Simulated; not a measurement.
# Ga2Nd, r2SCAN: a self-consistent calculation at fixed positions

Program: an electronic-structure code (development build), plane waves with its own PAW datasets. The cell is a known structure type with other elements put in, at an estimated volume. It was generated, and needn't be a real material.

## Input

Lengths are in Å, energies in eV and positions fractional. Keys for the starting density, mixing and convergence are left out.

```yaml
crystal:
  lattice:
    - [4.283707, 0.0, 0.0]
    - [-2.141853, 3.7098, 0.0]
    - [0.0, 0.0, 4.17603]
  atoms:
    - { symbol: Ga, position: [0.3333, 0.6667, 0.5] }
    - { symbol: Ga, position: [0.6666, 0.3333, 0.5] }
    - { symbol: Nd, position: [0.0, 0.0, 0.0] }
kpoints:
  mp_grid: { grid: [5, 5, 4], shift: [0.0, 0.0, 0.5] }
magnetization:
  spin_polarized: false
scf:
  occupations: { method: fermi_dirac }
  lower_state_search: standard
hamiltonian:
  pseudopotentials: { kind: paw }
  xc: r2scan
basis:
  ecutwfc: 500
```

## Result

- Free energy: -14925.1460 eV per cell, -4975.0487 eV per atom (its zero depends on the PAW datasets)
- Energy extrapolated to zero smearing: -14924.9557 eV per cell
- Valence electrons: 40
- k-points at the start of the run: 50 (the crystal's symmetry wasn't imposed)
- Spin: not polarised

Electrons near each atom are the smooth valence density's integral over a sphere (radii in Å: Ga 1.40, Nd 1.40). The spheres may overlap, only waves up to 11 Å⁻¹ are summed, and the values aren't ionic charges.

| Atom | Electrons |
|---|---|
| Ga 1 | 12.33 |
| Ga 2 | 12.33 |
| Nd 3 | 11.49 |

Long-wave Fourier components of the smooth valence density, as its integral over the cell times exp(-iG·r), in electrons:

| h k l | d, Å | Re | Im |
|---|---|---|---|
| 0 0 1 | 4.176 | -12.1 | 0.00 |
| 0 1 0 | 3.710 | -1.98 | 0.00 |
| 1 0 0 | 3.710 | -1.99 | 0.00 |
| 1 -1 0 | 3.710 | -1.99 | 0.00 |
| 0 1 1 | 2.773 | 14.5 | 0.00 |
| 0 1 -1 | 2.773 | 14.5 | 0.00 |
| 1 0 1 | 2.773 | 14.5 | 0.00 |
| 1 0 -1 | 2.773 | 14.5 | 0.00 |
| 1 -1 1 | 2.773 | 14.5 | 0.00 |
| 1 -1 -1 | 2.773 | 14.5 | 0.00 |
| 1 1 0 | 2.142 | 18.3 | 0.00 |
| 1 -2 0 | 2.142 | 18.3 | 0.00 |
| 2 -1 0 | 2.142 | 18.3 | 0.01 |
| 0 0 2 | 2.088 | 17.8 | 0.00 |

This state isn't known to be the ground state.
